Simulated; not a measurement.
# Zr2SRh2, PBE: a self-consistent calculation at fixed positions

Program: an electronic-structure code (development build), plane waves with its own PAW datasets. The cell is disordered. It was generated, and needn't be a real material.

## Input

Lengths are in Å, energies in eV and positions fractional. Keys for the starting density, mixing and convergence are left out.

```yaml
crystal:
  lattice:
    - [5.423818, -0.597454, -0.14676]
    - [-0.173729, 4.45109, -0.325766]
    - [0.223879, -0.072872, 3.874989]
  atoms:
    - { symbol: Zr, position: [0.738241, 0.814014, 0.560104] }
    - { symbol: Zr, position: [0.576394, 0.321461, 0.012248] }
    - { symbol: S, position: [0.021436, 0.451293, 0.108968] }
    - { symbol: Rh, position: [0.261826, 0.511732, 0.587233] }
    - { symbol: Rh, position: [0.187446, 0.95958, 0.252837] }
kpoints:
  mp_grid: { grid: [4, 4, 5], shift: [0.0, 0.5, 0.5] }
magnetization:
  spin_polarized: false
scf:
  occupations: { method: fermi_dirac }
  lower_state_search: "off"
hamiltonian:
  pseudopotentials: { kind: paw }
  xc: pbe
basis:
  ecutwfc: 420
```

## Result

- Free energy: -22076.0303 eV per cell, -4415.2061 eV per atom (its zero depends on the PAW datasets)
- Energy extrapolated to zero smearing: -22075.9392 eV per cell
- Valence electrons: 64
- k-points at the start of the run: 40
- Spin: not polarised

Electrons near each atom are the smooth valence density's integral over a sphere (radii in Å: Zr 1.40, S 1.32, Rh 1.40). The spheres may overlap, only waves up to 11 Å⁻¹ are summed, and the values aren't ionic charges.

| Atom | Electrons |
|---|---|
| Zr 1 | 10.06 |
| Zr 2 | 10.26 |
| S 3 | 5.73 |
| Rh 4 | 16.53 |
| Rh 5 | 16.38 |

Long-wave Fourier components of the smooth valence density, as its integral over the cell times exp(-iG·r), in electrons:

| h k l | d, Å | Re | Im |
|---|---|---|---|
| 1 0 0 | 5.399 | -0.01 | -15.0 |
| 0 1 0 | 4.401 | -4.61 | 3.34 |
| 0 0 1 | 3.864 | -7.81 | -6.20 |
| 1 -1 0 | 3.679 | 4.93 | -2.47 |
| 1 1 0 | 3.194 | 4.85 | 7.30 |
| 1 0 1 | 3.171 | -9.06 | 0.36 |
| 1 0 -1 | 3.114 | 4.37 | 12.7 |
| 0 1 -1 | 3.043 | 2.93 | 1.64 |
| 1 -1 1 | 2.791 | -22.3 | -13.6 |
| 0 1 1 | 2.782 | 1.98 | -23.2 |
| 2 0 0 | 2.700 | -16.6 | -11.0 |
| 1 -1 -1 | 2.554 | 9.09 | -15.2 |
| 1 1 -1 | 2.530 | 17.7 | -0.82 |
| 2 -1 0 | 2.464 | -0.49 | 3.59 |

This state isn't known to be the ground state.
